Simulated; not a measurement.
# Ba2I2F2, r2SCAN: a self-consistent calculation at fixed positions

Program: an electronic-structure code (development build), plane waves with its own PAW datasets. The cell is strained, with displaced atoms. It was generated, and needn't be a real material.

## Input

Lengths are in Å, energies in eV and positions fractional. Keys for the starting density, mixing and convergence are left out.

```yaml
crystal:
  lattice:
    - [4.563151, 0.011159, -0.002777]
    - [0.011159, 4.592283, 0.00914]
    - [-0.004751, 0.015637, 7.732224]
  atoms:
    - { symbol: Ba, position: [0.206481, 0.256012, 0.175824] }
    - { symbol: Ba, position: [0.81687, 0.743913, 0.817831] }
    - { symbol: I, position: [0.272246, 0.277464, 0.62761] }
    - { symbol: I, position: [0.766971, 0.757616, 0.338857] }
    - { symbol: F, position: [0.7203, 0.225046, 0.973395] }
    - { symbol: F, position: [0.225051, 0.72419, 0.010477] }
kpoints:
  mp_grid: { grid: [4, 4, 3], shift: [0.5, 0.0, 0.0] }
magnetization:
  spin_polarized: false
scf:
  occupations: { method: cold, width: 0.0741 }
  lower_state_search: "off"
hamiltonian:
  pseudopotentials: { kind: paw }
  xc: r2scan
basis:
  ecutwfc: 500
```

## Result

- Free energy: -28617.1907 eV per cell, -4769.5318 eV per atom (its zero depends on the PAW datasets)
- Energy extrapolated to zero smearing: -28617.1907 eV per cell
- Valence electrons: 68
- k-points at the start of the run: 24
- Spin: not polarised

Electrons near each atom are the smooth valence density's integral over a sphere (radii in Å: Ba 1.40, I 1.40, F 0.96). The spheres may overlap, only waves up to 11 Å⁻¹ are summed, and the values aren't ionic charges.

| Atom | Electrons |
|---|---|
| Ba 1 | 7.36 |
| Ba 2 | 7.38 |
| I 3 | 15.20 |
| I 4 | 15.22 |
| F 5 | 6.73 |
| F 6 | 6.76 |

Long-wave Fourier components of the smooth valence density, as the integral over the cell of the density times exp(-iG·r), in electrons:

| h k l | d, Å | Re | Im |
|---|---|---|---|
| 0 0 1 | 7.732 | 1.45 | -1.19 |
| 0 1 0 | 4.592 | -2.15 | 0.17 |
| 1 0 0 | 4.563 | 3.40 | -0.25 |
| 0 1 1 | 3.955 | 12.5 | -0.02 |
| 0 1 -1 | 3.941 | -10.6 | 3.64 |
| 1 0 -1 | 3.932 | -7.44 | 3.60 |
| 1 0 1 | 3.928 | 11.0 | -0.32 |
| 0 0 2 | 3.866 | -0.15 | -0.29 |
| 1 1 0 | 3.245 | -17.5 | 9.30 |
| 1 -1 0 | 3.229 | 17.2 | -0.95 |
| 1 1 1 | 2.994 | 16.6 | 2.95 |
| 1 1 -1 | 2.990 | 22.6 | -1.37 |
| 1 -1 -1 | 2.983 | -22.2 | 1.77 |
| 1 -1 1 | 2.976 | -19.0 | -2.18 |

This state isn't known to be the ground state.
